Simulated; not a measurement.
# Ir2SSi2, BLYP +U with spin-orbit coupling: a self-consistent calculation at fixed positions

Program: an electronic-structure code (development build), plane waves with its own PAW datasets. The cell is a known structure type with other elements put in, then strained and with its atoms displaced. It was generated, and needn't be a real material.

## Input

Lengths are in Å, energies in eV and positions fractional. Keys for the starting density, mixing and convergence are left out.

```yaml
crystal:
  lattice:
    - [-0.006801, 4.143211, -0.034375]
    - [4.130705, -0.006801, -0.086534]
    - [2.162496, 2.108146, -4.912673]
  atoms:
    - { symbol: Ir, position: [0.818141, 0.284491, 0.528039] }
    - { symbol: Ir, position: [0.259754, 0.825663, 0.481405] }
    - { symbol: S, position: [0.978552, 0.032296, 0.030257] }
    - { symbol: Si, position: [0.345402, 0.377188, 0.269123] }
    - { symbol: Si, position: [0.562795, 0.56666, 0.806269] }
kpoints:
  mp_grid: { grid: [5, 5, 4], shift: [0.5, 0.0, 0.0] }
magnetization:
  noncollinear: true
  spin_orbit: true
scf:
  occupations: { method: fermi_dirac }
hamiltonian:
  pseudopotentials: { kind: paw_fr }
  xc: blyp
  hubbard:
    projectors: all-electron-ortho-atomic
    sites: [{ species: Ir, l: d, u: 3.81, j: 0.67 }]
basis:
  ecutwfc: 420
```

## Result

- Free energy: -26164.7726 eV per cell, -5232.9545 eV per atom (its zero depends on the PAW datasets)
- Energy extrapolated to zero smearing: -26164.7410 eV per cell
- Valence electrons: 48
- k-points at the start of the run: 51
- Spin: spinor wavefunctions, with every site's spin moment under 0.01 μB

Electrons near each atom are the smooth valence density's integral over a sphere (radii in Å: Ir 1.40, S 1.32, Si 1.40). The spheres may overlap, only waves up to 11 Å⁻¹ are summed, and the values aren't ionic charges.

| Atom | Electrons |
|---|---|
| Ir 1 | 16.37 |
| Ir 2 | 16.31 |
| S 3 | 5.04 |
| Si 4 | 4.78 |
| Si 5 | 3.61 |

Eigenvalues of the Hubbard occupation matrices (spin and orbital together):

- Ir 1 5d: 0.75 0.75 0.78 0.78 0.83 0.83 0.88 0.88 0.91 0.91
- Ir 2 5d: 0.74 0.74 0.77 0.77 0.82 0.82 0.87 0.87 0.93 0.93

Long-wave Fourier components of the smooth valence density, as its integral over the cell times exp(-iG·r), in electrons:

| h k l | d, Å | Re | Im |
|---|---|---|---|
| 0 0 1 | 4.848 | -22.3 | -0.18 |
| 0 1 1 | 3.857 | 1.31 | -1.34 |
| 1 0 1 | 3.833 | -6.62 | 1.85 |
| 1 0 0 | 3.787 | 5.22 | -1.42 |
| 0 1 0 | 3.742 | 3.55 | -2.30 |
| 1 -1 0 | 2.930 | -14.2 | -0.88 |
| 1 1 1 | 2.919 | -11.2 | 11.1 |
| 0 1 2 | 2.598 | -0.10 | -0.15 |
| 1 0 2 | 2.569 | 10.0 | -2.85 |
| 1 1 2 | 2.547 | 14.1 | -10.4 |
| 1 0 -1 | 2.528 | 1.70 | 1.04 |
| 1 -1 -1 | 2.527 | 17.7 | 3.05 |
| 0 1 -1 | 2.495 | -1.91 | 1.61 |
| 1 -1 1 | 2.488 | 16.4 | 1.28 |

This state isn't known to be the ground state.
